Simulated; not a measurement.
# CuO2Cr, a composed functional: a self-consistent calculation at fixed positions

Program: an electronic-structure code (development build), plane waves with its own PAW datasets. The cell is a known structure type with other elements put in, at an estimated volume. It was generated, and needn't be a real material.

## Input

Lengths are in Å, energies in eV and positions fractional. Keys for the starting density, mixing and convergence are left out.

```yaml
crystal:
  lattice:
    - [0.0, -1.45666489, 2.42184753]
    - [0.68610315, -1.28495637, -2.42184753]
    - [5.13459169, 1.28495637, 2.42184753]
  atoms:
    - { symbol: Cu, position: [0.5, 0.5, 0.5], spin: 1.0 }
    - { symbol: O, position: [0.88, 0.12, 0.36] }
    - { symbol: O, position: [0.12, 0.88, 0.64] }
    - { symbol: Cr, position: [0.0, 0.0, 0.0], spin: 3.0 }
kpoints:
  mp_grid: { grid: [7, 7, 3], shift: [0, 0, 0] }
magnetization:
  spin_polarized: true
scf:
  occupations: { method: fermi_dirac }
hamiltonian:
  pseudopotentials: { kind: paw }
  xc: { exchange: pbesol, correlation: pbesol, exx: { coeff: 0.317 } }
basis:
  ecutwfc: 420
```

## Result

- Free energy: -11081.6076 eV per cell, -2770.4019 eV per atom (its zero depends on the PAW datasets)
- Energy extrapolated to zero smearing: -11081.6059 eV per cell
- Valence electrons: 45
- k-points at the start of the run: 44
- Spin: collinear
- Total spin moment of the cell: about 2.2 μB

Electrons near each atom are the smooth valence density's integral over a sphere (radii in Å: Cu 1.40, O 0.95, Cr 1.40). The spheres may overlap, only waves up to 11 Å⁻¹ are summed, and the values aren't ionic charges. The spin moments are the program's own, from other spheres that don't overlap.

| Atom | Electrons | Spin moment, μB |
|---|---|---|
| Cu 1 | 21.16 | -1.14 |
| O 2 | 5.92 | -0.36 |
| O 3 | 5.92 | -0.36 |
| Cr 4 | 13.42 | 3.05 |

Long-wave Fourier components of the smooth valence density, as its integral over the cell times exp(-iG·r), in electrons:

| h k l | d, Å | Re | Im |
|---|---|---|---|
| 0 0 1 | 5.587 | -12.1 | 0.00 |
| 0 0 2 | 2.794 | 21.2 | 0.00 |
| 1 0 0 | 2.422 | 0.71 | 0.00 |
| 1 -1 1 | 2.422 | 0.70 | 0.00 |
| 0 1 0 | 2.422 | 0.71 | 0.00 |
| 1 0 1 | 2.349 | 20.9 | 0.00 |
| 0 1 -1 | 2.349 | 20.9 | 0.00 |
| 1 -1 0 | 2.349 | 20.9 | 0.00 |
| 1 -1 2 | 2.113 | 12.3 | 0.00 |
| 0 1 1 | 2.113 | 12.3 | 0.00 |
| 1 0 -1 | 2.113 | 12.3 | 0.00 |
| 1 0 2 | 1.977 | -9.44 | 0.00 |
| 0 1 -2 | 1.977 | -9.44 | 0.00 |
| 1 -1 -1 | 1.977 | -9.45 | 0.00 |

This state isn't known to be the ground state.
